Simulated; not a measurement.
# Mg2Sb2Eu, r2SCAN +U: a self-consistent calculation at fixed positions

Program: an electronic-structure code (development build), plane waves with its own PAW datasets. The cell is strained, with displaced atoms. It was generated, and needn't be a real material.

## Input

Lengths are in Å, energies in eV and positions fractional. Keys for the starting density, mixing and convergence are left out.

```yaml
crystal:
  lattice:
    - [4.517622, 0.033471, 0.017133]
    - [-2.229825, 4.081923, 0.029175]
    - [0.028186, 0.071697, 7.548008]
  atoms:
    - { symbol: Mg, position: [0.328895, 0.676551, 0.61204] }
    - { symbol: Mg, position: [0.642442, 0.294883, 0.371448] }
    - { symbol: Sb, position: [0.628865, 0.235507, 0.755677] }
    - { symbol: Sb, position: [0.399968, 0.762804, 0.181212] }
    - { symbol: Eu, position: [0.045696, 0.027727, 0.003168] }
kpoints:
  mp_grid: { grid: [5, 5, 3], shift: [0.5, 0.5, 0.5] }
magnetization:
  spin_polarized: true
scf:
  occupations: { method: fermi_dirac, width: 0.0778 }
hamiltonian:
  pseudopotentials: { kind: paw }
  xc: r2scan
  hubbard:
    projectors: all-electron-ortho-atomic
    sites: [{ species: Eu, l: f, u_eff: 2.64 }]
basis:
  ecutwfc: 500
```

## Result

- Free energy: -25633.6426 eV per cell, -5126.7285 eV per atom (its zero depends on the PAW datasets)
- Energy extrapolated to zero smearing: -25633.6418 eV per cell
- Valence electrons: 67
- k-points at the start of the run: 38
- Spin: collinear
- Total spin moment of the cell: about 7.0 μB

Electrons near each atom are the smooth valence density's integral over a sphere (radii in Å: Mg 1.40, Sb 1.40, Eu 1.40). The spheres may overlap, only waves up to 11 Å⁻¹ are summed, and the values aren't ionic charges. The spin moments are the program's own, from other spheres that don't overlap.

| Atom | Electrons | Spin moment, μB |
|---|---|---|
| Mg 1 | 8.88 | 0.00 |
| Mg 2 | 8.86 | -0.01 |
| Sb 3 | 13.34 | -0.02 |
| Sb 4 | 13.38 | -0.02 |
| Eu 5 | 15.00 | 6.82 |

Eigenvalues of the Hubbard occupation matrices (spin up; spin down):

- Eu 5 4f: 0.98 0.98 0.99 0.99 0.99 0.99 0.99; 0.00 0.00 0.00 0.00 0.00 0.00 0.00

Long-wave Fourier components of the smooth valence density, as its integral over the cell times exp(-iG·r), in electrons:

| h k l | d, Å | Re | Im |
|---|---|---|---|
| 0 0 1 | 7.547 | 8.03 | 0.25 |
| 0 1 0 | 4.098 | 8.20 | -2.63 |
| 1 0 0 | 3.980 | -13.6 | -2.67 |
| 1 -1 0 | 3.932 | -12.8 | 0.15 |
| 0 0 2 | 3.773 | -5.03 | -7.75 |
| 0 1 1 | 3.630 | 25.5 | 1.15 |
| 0 1 -1 | 3.573 | 5.56 | 2.54 |
| 1 0 1 | 3.543 | 8.73 | -3.09 |
| 1 0 -1 | 3.498 | 17.1 | -5.71 |
| 1 -1 -1 | 3.491 | 9.50 | 3.11 |
| 1 -1 1 | 3.484 | 18.9 | -0.52 |
| 0 1 2 | 2.802 | 26.9 | 2.82 |
| 1 0 2 | 2.760 | 3.03 | -3.31 |
| 0 1 -2 | 2.750 | -12.0 | 2.27 |

This state isn't known to be the ground state.
